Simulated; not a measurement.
# S2CdNi2, PBE: a self-consistent calculation at fixed positions

Program: an electronic-structure code (development build), plane waves with its own PAW datasets. The cell is a known structure type with other elements put in, then strained and with its atoms displaced. It was generated, and needn't be a real material.

## Input

Lengths are in Å, energies in eV and positions fractional. Keys for the starting density, mixing and convergence are left out.

```yaml
crystal:
  lattice:
    - [0.008608, 3.375753, -0.102684]
    - [3.528199, 0.008608, -0.080385]
    - [1.904418, 1.865926, -6.329544]
  atoms:
    - { symbol: S, position: [0.377098, 0.389227, 0.280494] }
    - { symbol: S, position: [0.695344, 0.660078, 0.717899] }
    - { symbol: Cd, position: [0.015969, 0.036859, 0.994345] }
    - { symbol: Ni, position: [0.780603, 0.267268, 0.48882] }
    - { symbol: Ni, position: [0.295999, 0.701466, 0.499529] }
kpoints:
  mp_grid: { grid: [6, 5, 3], shift: [0.5, 0.5, 0.5] }
magnetization:
  spin_polarized: false
scf:
  occupations: { method: fermi_dirac }
  lower_state_search: "off"
hamiltonian:
  pseudopotentials: { kind: paw }
  xc: pbe
basis:
  ecutwfc: 420
```

## Result

- Free energy: -21738.1215 eV per cell, -4347.6243 eV per atom (its zero depends on the PAW datasets)
- Energy extrapolated to zero smearing: -21738.0467 eV per cell
- Valence electrons: 68
- k-points at the start of the run: 45
- Spin: not polarised

Electrons near each atom are the smooth valence density's integral over a sphere (radii in Å: S 1.32, Cd 1.40, Ni 1.38). The spheres may overlap, only waves up to 11 Å⁻¹ are summed, and the values aren't ionic charges.

| Atom | Electrons |
|---|---|
| S 1 | 5.80 |
| S 2 | 5.64 |
| Cd 3 | 18.57 |
| Ni 4 | 18.51 |
| Ni 5 | 18.51 |

Long-wave Fourier components of the smooth valence density, as its integral over the cell times exp(-iG·r), in electrons:

| h k l | d, Å | Re | Im |
|---|---|---|---|
| 0 0 1 | 6.225 | -17.4 | -0.59 |
| 0 1 1 | 3.432 | 15.4 | -1.59 |
| 0 1 0 | 3.353 | 4.11 | -3.25 |
| 1 0 1 | 3.303 | 12.2 | -0.43 |
| 1 0 0 | 3.208 | 9.58 | -0.37 |
| 0 0 2 | 3.113 | 36.2 | 2.96 |
| 0 1 2 | 2.748 | 12.8 | -3.20 |
| 1 0 2 | 2.695 | 12.9 | -0.62 |
| 0 1 -1 | 2.630 | 21.2 | -3.39 |
| 1 0 -1 | 2.546 | 15.4 | -2.48 |
| 1 1 1 | 2.441 | -9.91 | -2.05 |
| 1 -1 0 | 2.433 | -7.52 | 9.08 |
| 1 1 2 | 2.330 | 33.7 | -4.31 |
| 1 -1 1 | 2.275 | 31.6 | -4.84 |

This state isn't known to be the ground state.
